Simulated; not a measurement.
# As2Zn2CuO8, r2SCAN: a self-consistent calculation at fixed positions

Program: an electronic-structure code (development build), plane waves with its own PAW datasets. The cell is strained, with displaced atoms. It was generated, and needn't be a real material.

## Input

Lengths are in Å, energies in eV and positions fractional. Keys for the starting density, mixing and convergence are left out.

```yaml
crystal:
  lattice:
    - [5.180847, 0.049917, 0.033932]
    - [0.452888, 6.763469, -0.038874]
    - [-2.015593, -1.784837, 4.618868]
  atoms:
    - { symbol: As, position: [0.866015, 0.279457, 0.150118] }
    - { symbol: As, position: [0.118765, 0.718466, 0.86137] }
    - { symbol: Zn, position: [0.22993, 0.193253, 0.750212] }
    - { symbol: Zn, position: [0.765854, 0.810077, 0.254692] }
    - { symbol: Cu, position: [0.500901, 0.490142, 0.50222] }
    - { symbol: O, position: [0.629944, 0.147895, 0.800206] }
    - { symbol: O, position: [0.361808, 0.845936, 0.196189] }
    - { symbol: O, position: [0.193611, 0.333956, 0.133478] }
    - { symbol: O, position: [0.818637, 0.662095, 0.860283] }
    - { symbol: O, position: [0.744376, 0.500558, 0.290527] }
    - { symbol: O, position: [0.269231, 0.49801, 0.724558] }
    - { symbol: O, position: [0.91567, 0.119412, 0.335563] }
    - { symbol: O, position: [0.095666, 0.878662, 0.656747] }
kpoints:
  mp_grid: { grid: [4, 3, 4], shift: [0.0, 0.5, 0.0] }
magnetization:
  spin_polarized: false
scf:
  occupations: { method: fermi_dirac, width: 0.0104 }
  lower_state_search: "off"
hamiltonian:
  pseudopotentials: { kind: paw }
  xc: r2scan
basis:
  ecutwfc: 500
```

## Result

- Free energy: -27556.4130 eV per cell, -2119.7241 eV per atom (its zero depends on the PAW datasets)
- Energy extrapolated to zero smearing: -27556.4112 eV per cell
- Valence electrons: 121
- k-points at the start of the run: 26
- Spin: not polarised

Electrons near each atom are the smooth valence density's integral over a sphere (radii in Å: As 1.40, Zn 1.40, Cu 1.40, O 0.95). The spheres may overlap, only waves up to 11 Å⁻¹ are summed, and the values aren't ionic charges.

| Atom | Electrons |
|---|---|
| As 1 | 16.68 |
| As 2 | 16.77 |
| Zn 3 | 11.43 |
| Zn 4 | 11.28 |
| Cu 5 | 18.66 |
| O 6 | 5.73 |
| O 7 | 5.76 |
| O 8 | 5.74 |
| O 9 | 5.89 |
| O 10 | 5.91 |
| O 11 | 5.85 |
| O 12 | 5.84 |
| O 13 | 5.74 |

Long-wave Fourier components of the smooth valence density, as its integral over the cell times exp(-iG·r), in electrons:

| h k l | d, Å | Re | Im |
|---|---|---|---|
| 0 1 0 | 6.301 | -17.0 | -1.15 |
| 1 0 0 | 4.793 | 7.71 | 0.24 |
| 0 0 1 | 4.621 | 0.47 | -0.13 |
| 0 1 -1 | 4.605 | 14.8 | 1.79 |
| 1 0 -1 | 4.201 | -10.4 | -0.65 |
| 1 1 -1 | 4.031 | 6.86 | 1.75 |
| 1 -1 0 | 3.948 | 14.5 | -1.93 |
| 1 1 0 | 3.693 | 14.5 | 1.54 |
| 0 1 1 | 3.213 | 5.51 | 0.45 |
| 0 2 -1 | 3.197 | -56.0 | -3.33 |
| 0 2 0 | 3.150 | -14.2 | 1.70 |
| 1 -1 -1 | 3.129 | -43.8 | -0.14 |
| 1 2 -1 | 2.926 | 19.6 | 1.56 |
| 1 -1 1 | 2.889 | -7.51 | 1.60 |

This state isn't known to be the ground state.
